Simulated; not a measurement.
# TiCs2Cl6, r2SCAN: a self-consistent calculation at fixed positions

Program: an electronic-structure code (development build), plane waves with its own PAW datasets. The cell matches entry 1010194 of the Crystallography Open Database, at 1.031 times its volume per atom.

## Input

Lengths are in Å, energies in eV and positions fractional. Keys for the starting density, mixing and convergence are left out.

```yaml
crystal:
  lattice:
    - [0.0, 5.161356, 5.161356]
    - [5.161356, 0.0, 5.161356]
    - [5.161356, 5.161356, 0.0]
  atoms:
    - { symbol: Ti, position: [0.0, 0.0, 0.0] }
    - { symbol: Cs, position: [0.25, 0.25, 0.25] }
    - { symbol: Cs, position: [0.75, 0.75, 0.75] }
    - { symbol: Cl, position: [0.77, 0.23, 0.23] }
    - { symbol: Cl, position: [0.23, 0.77, 0.23] }
    - { symbol: Cl, position: [0.23, 0.77, 0.77] }
    - { symbol: Cl, position: [0.77, 0.23, 0.77] }
    - { symbol: Cl, position: [0.23, 0.23, 0.77] }
    - { symbol: Cl, position: [0.77, 0.77, 0.23] }
kpoints:
  mp_grid: { grid: [3, 3, 3], shift: [0.0, 0.0, 0.0] }
magnetization:
  spin_polarized: false
scf:
  occupations: { method: fermi_dirac, width: 0.0539 }
  lower_state_search: "off"
hamiltonian:
  pseudopotentials: { kind: paw }
  xc: r2scan
basis:
  ecutwfc: 500
```

## Result

- Free energy: -20396.7509 eV per cell, -2266.3057 eV per atom (its zero depends on the PAW datasets)
- Energy extrapolated to zero smearing: -20396.7509 eV per cell
- Valence electrons: 72
- k-points at the start of the run: 4
- Spin: not polarised

Electrons near each atom are the smooth valence density's integral over a sphere (radii in Å: Ti 1.40, Cs 1.40, Cl 1.28). The spheres may overlap, only waves up to 11 Å⁻¹ are summed, and the values aren't ionic charges.

| Atom | Electrons |
|---|---|
| Ti 1 | 10.89 |
| Cs 2 | 6.68 |
| Cs 3 | 6.68 |
| Cl 4 | 6.23 |
| Cl 5 | 6.23 |
| Cl 6 | 6.23 |
| Cl 7 | 6.23 |
| Cl 8 | 6.23 |
| Cl 9 | 6.23 |

Long-wave Fourier components of the smooth valence density, as its integral over the cell times exp(-iG·r), in electrons:

| h k l | d, Å | Re | Im |
|---|---|---|---|
| 0 0 1 | 5.960 | 14.5 | 0.00 |
| 0 1 0 | 5.960 | 14.5 | 0.00 |
| 1 0 0 | 5.960 | 14.5 | 0.00 |
| 1 1 1 | 5.960 | 14.5 | 0.00 |
| 0 1 1 | 5.161 | 9.31 | 0.00 |
| 1 0 1 | 5.161 | 9.31 | 0.00 |
| 1 1 0 | 5.161 | 9.31 | 0.00 |
| 0 1 -1 | 3.650 | 8.06 | 0.00 |
| 1 0 -1 | 3.650 | 8.06 | 0.00 |
| 1 1 2 | 3.650 | 8.06 | 0.00 |
| 1 2 1 | 3.650 | 8.06 | 0.00 |
| 1 -1 0 | 3.650 | 8.06 | 0.00 |
| 2 1 1 | 3.650 | 8.06 | 0.00 |
| 0 1 2 | 3.112 | 6.36 | 0.00 |

This state isn't known to be the ground state.
